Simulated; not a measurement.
# Tb2C4, PBE: a self-consistent calculation at fixed positions

Program: an electronic-structure code (development build), plane waves with its own PAW datasets. The cell is a known structure type with other elements put in, at an estimated volume. It was generated, and needn't be a real material.

## Input

Lengths are in Å, energies in eV and positions fractional. Keys for the starting density, mixing and convergence are left out.

```yaml
crystal:
  lattice:
    - [0.0, 3.67492157, 0.0]
    - [3.67492157, 0.0, 0.0]
    - [3.67492257, 3.67492257, -6.2027575]
  atoms:
    - { symbol: Tb, position: [0.0, 0.0, 0.0], spin: 6.0 }
    - { symbol: Tb, position: [0.0, 0.0, 0.5], spin: 6.0 }
    - { symbol: C, position: [0.3957, 0.3957, 0.1043] }
    - { symbol: C, position: [0.3957, 0.3957, 0.6043] }
    - { symbol: C, position: [0.6043, 0.6043, 0.3957] }
    - { symbol: C, position: [0.6043, 0.6043, 0.8957] }
kpoints:
  mp_grid: { grid: [6, 6, 3], shift: [0.0, 0.0, 0.0] }
magnetization:
  spin_polarized: true
scf:
  occupations: { method: tetrahedron }
hamiltonian:
  pseudopotentials: { kind: paw }
  xc: pbe
basis:
  ecutwfc: 420
```

## Result

- Free energy: -20892.3648 eV per cell, -3482.0608 eV per atom (its zero depends on the PAW datasets)
- Valence electrons: 54
- k-points at the start of the run: 56 (the crystal's symmetry wasn't imposed)
- Spin: collinear
- Total spin moment of the cell: about 11.3 μB

Electrons near each atom are the smooth valence density's integral over a sphere (radii in Å: Tb 1.40, C 1.06). The spheres may overlap, only waves up to 11 Å⁻¹ are summed, and the values aren't ionic charges. The spin moments are the program's own, from other spheres that don't overlap.

| Atom | Electrons | Spin moment, μB |
|---|---|---|
| Tb 1 | 16.79 | 5.75 |
| Tb 2 | 16.79 | 5.75 |
| C 3 | 4.25 | -0.02 |
| C 4 | 4.25 | -0.02 |
| C 5 | 4.25 | -0.02 |
| C 6 | 4.25 | -0.02 |

Long-wave Fourier components of the smooth valence density, as its integral over the cell times exp(-iG·r), in electrons:

| h k l | d, Å | Re | Im |
|---|---|---|---|
| 0 1 2 | 3.162 | 16.1 | 0.00 |
| 1 0 2 | 3.162 | 16.1 | 0.00 |
| 0 1 0 | 3.162 | 16.1 | 0.00 |
| 1 0 0 | 3.162 | 16.1 | 0.00 |
| 0 0 2 | 3.101 | 25.6 | 0.00 |
| 1 -1 0 | 2.599 | 28.6 | 0.00 |
| 1 1 2 | 2.599 | 28.6 | 0.00 |
| 1 1 4 | 1.992 | 16.4 | 0.00 |
| 1 -1 2 | 1.992 | 16.4 | 0.00 |
| 1 -1 -2 | 1.992 | 16.4 | 0.00 |
| 1 1 0 | 1.992 | 16.4 | 0.00 |
| 0 2 2 | 1.837 | 17.5 | 0.00 |
| 2 0 2 | 1.837 | 17.5 | 0.00 |
| 0 1 4 | 1.802 | 14.2 | 0.00 |

This state isn't known to be the ground state. An open f shell has many self-consistent states, and a run often ends in a higher one.
